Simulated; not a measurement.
# Co2F4, a composed functional: a self-consistent calculation at fixed positions

Program: an electronic-structure code (development build), plane waves with its own PAW datasets. The cell is a known structure type with other elements put in, at an estimated volume. It was generated, and needn't be a real material.

## Input

Lengths are in Å, energies in eV and positions fractional. Keys for the starting density, mixing and convergence are left out.

```yaml
crystal:
  lattice:
    - [4.534824, 0.0, 0.0]
    - [0.0, 4.534824, 0.0]
    - [0.0, 0.0, 3.020581]
  atoms:
    - { symbol: Co, position: [0.0, 0.0, 0.0], spin: 3.0 }
    - { symbol: Co, position: [0.5, 0.5, 0.5], spin: 3.0 }
    - { symbol: F, position: [0.3024, 0.3024, 0.0] }
    - { symbol: F, position: [0.1976, 0.8024, 0.5] }
    - { symbol: F, position: [0.6976, 0.6976, 0.0] }
    - { symbol: F, position: [0.8024, 0.1976, 0.5] }
kpoints:
  mp_grid: { grid: [2, 2, 4], shift: [0, 0, 0] }
magnetization:
  spin_polarized: true
scf:
  occupations: { method: cold, width: 0.0522 }
  lower_state_search: full
hamiltonian:
  pseudopotentials: { kind: paw }
  xc: { exchange: pbesol, correlation: pbesol, exx: { coeff: 0.086 } }
basis:
  ecutwfc: 420
```

## Result

The hybrid ran on the mesh above. Its free energy and density were then corrected to a 4×4×6 mesh, by adding the change that a PBEsol run showed between the two meshes.

- Free energy: -13395.8148 eV per cell, -2232.6358 eV per atom (its zero depends on the PAW datasets)
- Valence electrons: 62
- Spin: collinear
- Total spin moment of the cell: about 0.0 μB

Electrons near each atom are the smooth valence density's integral over a sphere (radii in Å: Co 1.39, F 0.96). The spheres may overlap, only waves up to 11 Å⁻¹ are summed, and the values aren't ionic charges. The spin moments are the program's own, from other spheres that don't overlap.

| Atom | Electrons | Spin moment, μB |
|---|---|---|
| Co 1 | 17.01 | -2.51 |
| Co 2 | 17.01 | 2.51 |
| F 3 | 6.78 | 0.03 |
| F 4 | 6.78 | -0.03 |
| F 5 | 6.78 | 0.03 |
| F 6 | 6.78 | -0.03 |

Long-wave Fourier components of the smooth valence density, as its integral over the cell times exp(-iG·r), in electrons:

| h k l | d, Å | Re | Im |
|---|---|---|---|
| 1 1 0 | 3.207 | 28.0 | 0.00 |
| 1 -1 0 | 3.207 | 28.0 | 0.00 |
| 0 1 1 | 2.514 | 16.2 | 0.00 |
| 0 1 -1 | 2.514 | 16.2 | 0.00 |
| 1 0 1 | 2.514 | 16.2 | 0.00 |
| 1 0 -1 | 2.514 | 16.2 | 0.00 |
| 0 2 0 | 2.267 | 7.00 | 0.00 |
| 2 0 0 | 2.267 | 7.00 | 0.00 |
| 1 1 1 | 2.199 | -15.7 | 0.00 |
| 1 1 -1 | 2.199 | -15.7 | 0.00 |
| 1 -1 1 | 2.199 | 15.7 | 0.00 |
| 1 -1 -1 | 2.199 | 15.7 | 0.00 |
| 1 2 0 | 2.028 | 9.37 | 0.00 |
| 1 -2 0 | 2.028 | -9.37 | 0.00 |

This state isn't known to be the ground state.
